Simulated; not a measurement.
# Rb2Hg2F6, a composed functional: a self-consistent calculation at fixed positions

Program: an electronic-structure code (development build), plane waves with its own PAW datasets. The cell is strained, with displaced atoms. It was generated, and needn't be a real material.

## Input

Lengths are in Å, energies in eV and positions fractional. Keys for the starting density, mixing and convergence are left out.

```yaml
crystal:
  lattice:
    - [4.062612, -0.139082, -4.338446]
    - [-0.092143, 4.346043, 0.046939]
    - [4.334147, -0.045204, 4.609981]
  atoms:
    - { symbol: Rb, position: [0.988016, 0.015988, 0.959247] }
    - { symbol: Rb, position: [0.468719, 0.004421, 0.488072] }
    - { symbol: Hg, position: [0.031963, 0.448228, 0.483554] }
    - { symbol: Hg, position: [0.474316, 0.485631, 0.014491] }
    - { symbol: F, position: [0.262367, 0.488883, 0.774025] }
    - { symbol: F, position: [0.802457, 0.518527, 0.257305] }
    - { symbol: F, position: [0.962477, 0.937045, 0.554581] }
    - { symbol: F, position: [0.453757, 0.014204, 0.01769] }
    - { symbol: F, position: [0.238056, 0.433276, 0.269811] }
    - { symbol: F, position: [0.779538, 0.46418, 0.760847] }
kpoints:
  mp_grid: { grid: [3, 4, 3], shift: [0.0, 0.0, 0.0] }
magnetization:
  spin_polarized: false
scf:
  occupations: { method: fermi_dirac }
  lower_state_search: "off"
hamiltonian:
  pseudopotentials: { kind: paw }
  xc:
    exchange: { pbe: { weight: 1.0, kappa: 0.996, mu: 0.141 } }
    correlation: lyp
basis:
  ecutwfc: 420
```

## Result

- Free energy: -38595.6149 eV per cell, -3859.5615 eV per atom (its zero depends on the PAW datasets)
- Energy extrapolated to zero smearing: -38595.6112 eV per cell
- Valence electrons: 100
- k-points at the start of the run: 19
- Spin: not polarised

Electrons near each atom are the smooth valence density's integral over a sphere (radii in Å: Rb 1.40, Hg 1.40, F 0.96). The spheres may overlap, only waves up to 11 Å⁻¹ are summed, and the values aren't ionic charges.

| Atom | Electrons |
|---|---|
| Rb 1 | 7.50 |
| Rb 2 | 7.46 |
| Hg 3 | 19.02 |
| Hg 4 | 18.81 |
| F 5 | 6.78 |
| F 6 | 6.73 |
| F 7 | 6.69 |
| F 8 | 6.72 |
| F 9 | 6.81 |
| F 10 | 6.65 |

Long-wave Fourier components of the smooth valence density, as the integral over the cell of the density times exp(-iG·r), in electrons:

| h k l | d, Å | Re | Im |
|---|---|---|---|
| 0 0 1 | 6.314 | 0.50 | -0.54 |
| 1 0 0 | 5.927 | 3.57 | -7.72 |
| 1 0 -1 | 4.467 | -29.4 | -3.74 |
| 0 1 0 | 4.342 | -30.7 | -8.94 |
| 1 0 1 | 4.189 | -32.3 | 1.67 |
| 0 1 -1 | 3.606 | 0.73 | -4.05 |
| 1 -1 0 | 3.583 | 1.61 | 4.83 |
| 0 1 1 | 3.550 | -1.77 | 4.62 |
| 1 1 0 | 3.427 | -6.21 | 2.83 |
| 0 0 2 | 3.157 | 21.6 | 2.60 |
| 1 -1 -1 | 3.150 | 21.8 | -6.71 |
| 1 -1 1 | 3.084 | 21.4 | -3.29 |
| 1 1 -1 | 3.078 | 25.2 | -7.85 |
| 2 0 0 | 2.963 | 20.1 | 12.1 |

This state isn't known to be the ground state.
